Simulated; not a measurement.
# VSr2O6Co, PBE: a self-consistent calculation at fixed positions

Program: an electronic-structure code (development build), plane waves with its own PAW datasets. The cell is a known structure type with other elements put in, then strained and with its atoms displaced. It was generated, and needn't be a real material.

## Input

Lengths are in Å, energies in eV and positions fractional. Keys for the starting density, mixing and convergence are left out.

```yaml
crystal:
  lattice:
    - [-0.108814, 4.009317, 3.988215]
    - [3.850956, -0.115466, 3.994867]
    - [3.849517, 4.01453, -0.114027]
  atoms:
    - { symbol: V, position: [0.994451, 0.99832, 0.998016] }
    - { symbol: Sr, position: [0.250699, 0.274967, 0.273848] }
    - { symbol: Sr, position: [0.731905, 0.788916, 0.796521] }
    - { symbol: O, position: [0.756496, 0.240949, 0.289886] }
    - { symbol: O, position: [0.186827, 0.756503, 0.273299] }
    - { symbol: O, position: [0.29515, 0.713271, 0.720965] }
    - { symbol: O, position: [0.701372, 0.274437, 0.740041] }
    - { symbol: O, position: [0.223018, 0.268215, 0.797121] }
    - { symbol: O, position: [0.705817, 0.717668, 0.266925] }
    - { symbol: Co, position: [0.505927, 0.542636, 0.524967] }
kpoints:
  mp_grid: { grid: [4, 4, 4], shift: [0.0, 0.5, 0.0] }
magnetization:
  spin_polarized: false
scf:
  occupations: { method: fermi_dirac }
  lower_state_search: "off"
hamiltonian:
  pseudopotentials: { kind: paw }
  xc: pbe
basis:
  ecutwfc: 420
```

## Result

- Free energy: -18532.9953 eV per cell, -1853.2995 eV per atom (its zero depends on the PAW datasets)
- Energy extrapolated to zero smearing: -18532.9317 eV per cell
- Valence electrons: 86
- k-points at the start of the run: 32
- Spin: not polarised

Electrons near each atom are the smooth valence density's integral over a sphere (radii in Å: V 1.40, Sr 1.40, O 0.95, Co 1.39). The spheres may overlap, only waves up to 11 Å⁻¹ are summed, and the values aren't ionic charges.

| Atom | Electrons |
|---|---|
| V 1 | 12.29 |
| Sr 2 | 8.00 |
| Sr 3 | 8.07 |
| O 4 | 5.56 |
| O 5 | 5.59 |
| O 6 | 6.04 |
| O 7 | 5.69 |
| O 8 | 5.56 |
| O 9 | 5.83 |
| Co 10 | 20.03 |

Long-wave Fourier components of the smooth valence density, as its integral over the cell times exp(-iG·r), in electrons:

| h k l | d, Å | Re | Im |
|---|---|---|---|
| 0 1 0 | 4.669 | -6.34 | 3.54 |
| 0 0 1 | 4.668 | -5.53 | 2.01 |
| 1 0 0 | 4.665 | -6.39 | 1.15 |
| 1 1 1 | 4.495 | -8.60 | 6.89 |
| 1 0 1 | 4.067 | 21.7 | -5.16 |
| 1 1 0 | 4.046 | 21.3 | -2.23 |
| 0 1 1 | 3.902 | 21.4 | -4.59 |
| 0 1 -1 | 2.913 | 20.4 | -1.33 |
| 1 -1 0 | 2.857 | 20.6 | 5.49 |
| 1 0 -1 | 2.848 | 20.1 | 4.70 |
| 2 1 1 | 2.826 | 19.9 | -16.5 |
| 1 1 2 | 2.777 | 15.9 | -12.9 |
| 1 2 1 | 2.771 | 16.2 | -12.6 |
| 1 -1 1 | 2.476 | -3.52 | -0.40 |

This state isn't known to be the ground state.
